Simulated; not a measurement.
# As5Gd5, RPBE +U: a self-consistent calculation at fixed positions

Program: an electronic-structure code (development build), plane waves with its own PAW datasets. The cell is a slab in vacuum. It was generated, and needn't be a real material.

## Input

Lengths are in Å, energies in eV and positions fractional. Keys for the starting density, mixing and convergence are left out.

```yaml
crystal:
  lattice:
    - [4.267543, 0.0, 0.0]
    - [-2.163019, 3.703204, 0.0]
    - [0.0, 0.0, 24.911492]
  atoms:
    - { symbol: As, position: [0.77027, 0.215485, 0.086994] }
    - { symbol: As, position: [0.120908, 0.968914, 0.236455] }
    - { symbol: As, position: [0.426787, 0.587474, 0.385563] }
    - { symbol: As, position: [0.821326, 0.341111, 0.523861] }
    - { symbol: As, position: [0.098511, 0.902158, 0.651958] }
    - { symbol: Gd, position: [0.049888, 0.926539, 0.036627], spin: 7.0 }
    - { symbol: Gd, position: [0.50289, 0.631092, 0.174281], spin: 7.0 }
    - { symbol: Gd, position: [0.784895, 0.309273, 0.288869], spin: 7.0 }
    - { symbol: Gd, position: [0.147375, 0.902224, 0.455396], spin: 7.0 }
    - { symbol: Gd, position: [0.548063, 0.631484, 0.589794], spin: 7.0 }
kpoints:
  mp_grid: { grid: [5, 5, 1], shift: [0.5, 0.5, 0.0] }
magnetization:
  spin_polarized: true
scf:
  occupations: { method: cold, width: 0.1464 }
hamiltonian:
  pseudopotentials: { kind: paw }
  xc: rpbe
  hubbard:
    projectors: all-electron-ortho-atomic
    sites: [{ species: Gd, l: f, u_eff: 6.17 }]
basis:
  ecutwfc: 420
```

## Result

- Free energy: -71033.2189 eV per cell, -7103.3219 eV per atom (its zero depends on the PAW datasets)
- Energy extrapolated to zero smearing: -71033.2201 eV per cell
- Valence electrons: 165
- k-points at the start of the run: 13
- Spin: collinear
- Total spin moment of the cell: about 37.6 μB

Electrons near each atom are the smooth valence density's integral over a sphere (radii in Å: As 1.40, Gd 1.40). The spheres may overlap, only waves up to 11 Å⁻¹ are summed, and the values aren't ionic charges. The spin moments are the program's own, from other spheres that don't overlap.

| Atom | Electrons | Spin moment, μB |
|---|---|---|
| As 1 | 14.29 | -0.07 |
| As 2 | 14.39 | -0.08 |
| As 3 | 13.98 | -0.11 |
| As 4 | 14.24 | -0.02 |
| As 5 | 13.92 | 0.42 |
| Gd 6 | 15.76 | 7.08 |
| Gd 7 | 15.63 | 7.11 |
| Gd 8 | 15.64 | 7.06 |
| Gd 9 | 15.65 | 7.00 |
| Gd 10 | 15.78 | 7.02 |

Long-wave Fourier components of the smooth valence density, as the integral over the cell of the density times exp(-iG·r), in electrons:

| h k l | d, Å | Re | Im |
|---|---|---|---|
| 0 0 1 | 24.912 | -31.6 | -50.6 |
| 0 0 2 | 12.456 | 15.5 | -39.1 |
| 0 0 3 | 8.304 | 2.56 | 5.79 |
| 0 0 4 | 6.228 | 2.26 | -10.8 |
| 0 0 5 | 4.982 | 8.22 | -32.4 |
| 0 0 6 | 4.152 | -10.1 | -6.21 |
| 1 -1 0 | 3.710 | 10.2 | -15.5 |
| 0 1 0 | 3.703 | 6.81 | 12.8 |
| 1 0 0 | 3.685 | 11.4 | 4.45 |
| 1 -1 1 | 3.670 | 7.13 | 9.62 |
| 1 -1 -1 | 3.670 | -3.66 | 1.65 |
| 0 1 1 | 3.663 | 8.20 | -7.83 |
| 0 1 -1 | 3.663 | 24.5 | -12.8 |
| 1 0 1 | 3.645 | 11.7 | 9.58 |

This state isn't known to be the ground state.
